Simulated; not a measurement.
# O10Sr2CsTa3, PBE: a self-consistent calculation at fixed positions

Program: an electronic-structure code (development build), plane waves with its own PAW datasets. The cell matches entry 1526809 of the Crystallography Open Database, at 1.000 times its volume per atom.

## Input

Lengths are in Å, energies in eV and positions fractional. Keys for the starting density, mixing and convergence are left out.

```yaml
crystal:
  lattice:
    - [3.899, 0.0, 0.0]
    - [0.0, 3.899, 0.0]
    - [0.0, 0.0, 15.5359]
  atoms:
    - { symbol: O, position: [0.0, 0.5, 0.257] }
    - { symbol: O, position: [0.5, 0.0, 0.257] }
    - { symbol: O, position: [0.0, 0.5, 0.743] }
    - { symbol: O, position: [0.5, 0.0, 0.743] }
    - { symbol: Sr, position: [0.5, 0.5, 0.1442] }
    - { symbol: Sr, position: [0.5, 0.5, 0.8558] }
    - { symbol: O, position: [0.0, 0.0, 0.396] }
    - { symbol: O, position: [0.0, 0.0, 0.604] }
    - { symbol: Cs, position: [0.5, 0.5, 0.5] }
    - { symbol: Ta, position: [0.0, 0.0, 0.2832] }
    - { symbol: Ta, position: [0.0, 0.0, 0.7168] }
    - { symbol: O, position: [0.0, 0.0, 0.128] }
    - { symbol: O, position: [0.0, 0.0, 0.872] }
    - { symbol: O, position: [0.0, 0.5, 0.0] }
    - { symbol: O, position: [0.5, 0.0, 0.0] }
    - { symbol: Ta, position: [0.0, 0.0, 0.0] }
kpoints:
  mp_grid: { grid: [5, 5, 2], shift: [0.0, 0.0, 0.5] }
magnetization:
  spin_polarized: false
scf:
  occupations: { method: fermi_dirac }
  lower_state_search: "off"
hamiltonian:
  pseudopotentials: { kind: paw }
  xc: pbe
basis:
  ecutwfc: 420
```

## Result

- Free energy: -48252.1295 eV per cell, -3015.7581 eV per atom (its zero depends on the PAW datasets)
- Energy extrapolated to zero smearing: -48252.1295 eV per cell
- Valence electrons: 128
- k-points at the start of the run: 6
- Spin: not polarised

Electrons near each atom are the smooth valence density's integral over a sphere (radii in Å: O 0.95, Sr 1.40, Cs 1.40, Ta 1.40). The spheres may overlap, only waves up to 11 Å⁻¹ are summed, and the values aren't ionic charges.

| Atom | Electrons |
|---|---|
| O 1 | 5.81 |
| O 2 | 5.81 |
| O 3 | 5.81 |
| O 4 | 5.81 |
| Sr 5 | 8.06 |
| Sr 6 | 8.06 |
| O 7 | 5.77 |
| O 8 | 5.77 |
| Cs 9 | 6.70 |
| Ta 10 | 12.18 |
| Ta 11 | 12.18 |
| O 12 | 5.72 |
| O 13 | 5.72 |
| O 14 | 5.84 |
| O 15 | 5.84 |
| Ta 16 | 12.15 |

Long-wave Fourier components of the smooth valence density, as its integral over the cell times exp(-iG·r), in electrons:

| h k l | d, Å | Re | Im |
|---|---|---|---|
| 0 0 1 | 15.536 | 20.3 | 0.00 |
| 0 0 2 | 7.768 | -15.1 | 0.00 |
| 0 0 3 | 5.179 | 11.8 | 0.00 |
| 0 1 0 | 3.899 | 28.7 | 0.00 |
| 1 0 0 | 3.899 | 28.7 | 0.00 |
| 0 0 4 | 3.884 | 24.3 | 0.00 |
| 0 1 1 | 3.782 | 0.79 | 0.00 |
| 0 1 -1 | 3.782 | 0.79 | 0.00 |
| 1 0 1 | 3.782 | 0.79 | 0.00 |
| 1 0 -1 | 3.782 | 0.79 | 0.00 |
| 0 1 2 | 3.485 | -5.21 | 0.00 |
| 0 1 -2 | 3.485 | -5.21 | 0.00 |
| 1 0 2 | 3.485 | -5.21 | 0.00 |
| 1 0 -2 | 3.485 | -5.21 | 0.00 |

This state isn't known to be the ground state.
